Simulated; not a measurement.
# NaBr6GeCs2, PBE: a self-consistent calculation at fixed positions

Program: an electronic-structure code (development build), plane waves with its own PAW datasets. The cell is a known structure type with other elements put in, at an estimated volume. It was generated, and needn't be a real material.

## Input

Lengths are in Å, energies in eV and positions fractional. Keys for the starting density, mixing and convergence are left out.

```yaml
crystal:
  lattice:
    - [0.0, 5.552333, 5.552333]
    - [5.552333, 0.0, 5.552333]
    - [5.552333, 5.552333, 0.0]
  atoms:
    - { symbol: Na, position: [0.5, 0.5, 0.5] }
    - { symbol: Br, position: [0.7554, 0.2446, 0.2446] }
    - { symbol: Br, position: [0.2446, 0.7554, 0.2446] }
    - { symbol: Br, position: [0.2446, 0.7554, 0.7554] }
    - { symbol: Br, position: [0.7554, 0.2446, 0.7554] }
    - { symbol: Br, position: [0.2446, 0.2446, 0.7554] }
    - { symbol: Br, position: [0.7554, 0.7554, 0.2446] }
    - { symbol: Ge, position: [0.0, 0.0, 0.0] }
    - { symbol: Cs, position: [0.25, 0.25, 0.25] }
    - { symbol: Cs, position: [0.75, 0.75, 0.75] }
kpoints:
  mp_grid: { grid: [3, 3, 3], shift: [0.0, 0.0, 0.0] }
magnetization:
  spin_polarized: false
scf:
  occupations: { method: methfessel_paxton, width: 0.0406 }
  lower_state_search: "off"
hamiltonian:
  pseudopotentials: { kind: paw }
  xc: pbe
basis:
  ecutwfc: 420
```

## Result

- Free energy: -33834.4062 eV per cell, -3383.4406 eV per atom (its zero depends on the PAW datasets)
- Energy extrapolated to zero smearing: -33834.4057 eV per cell
- Valence electrons: 83
- k-points at the start of the run: 4
- Spin: not polarised

Electrons near each atom are the smooth valence density's integral over a sphere (radii in Å: Na 1.40, Br 1.40, Ge 1.40, Cs 1.40). The spheres may overlap, only waves up to 11 Å⁻¹ are summed, and the values aren't ionic charges.

| Atom | Electrons |
|---|---|
| Na 1 | 8.33 |
| Br 2 | 6.05 |
| Br 3 | 6.05 |
| Br 4 | 6.05 |
| Br 5 | 6.05 |
| Br 6 | 6.05 |
| Br 7 | 6.05 |
| Ge 8 | 12.46 |
| Cs 9 | 6.68 |
| Cs 10 | 6.68 |

Long-wave Fourier components of the smooth valence density, as its integral over the cell times exp(-iG·r), in electrons:

| h k l | d, Å | Re | Im |
|---|---|---|---|
| 1 1 1 | 6.411 | 5.54 | 0.00 |
| 0 0 1 | 6.411 | 5.54 | 0.00 |
| 0 1 0 | 6.411 | 5.54 | 0.00 |
| 1 0 0 | 6.411 | 5.54 | 0.00 |
| 0 1 1 | 5.552 | 18.5 | 0.00 |
| 1 0 1 | 5.552 | 18.5 | 0.00 |
| 1 1 0 | 5.552 | 18.5 | 0.00 |
| 0 1 -1 | 3.926 | 18.7 | 0.00 |
| 1 0 -1 | 3.926 | 18.7 | 0.00 |
| 1 1 2 | 3.926 | 18.7 | 0.00 |
| 1 2 1 | 3.926 | 18.7 | 0.00 |
| 1 -1 0 | 3.926 | 18.7 | 0.00 |
| 2 1 1 | 3.926 | 18.7 | 0.00 |
| 0 1 2 | 3.348 | 2.92 | 0.00 |

This state isn't known to be the ground state.
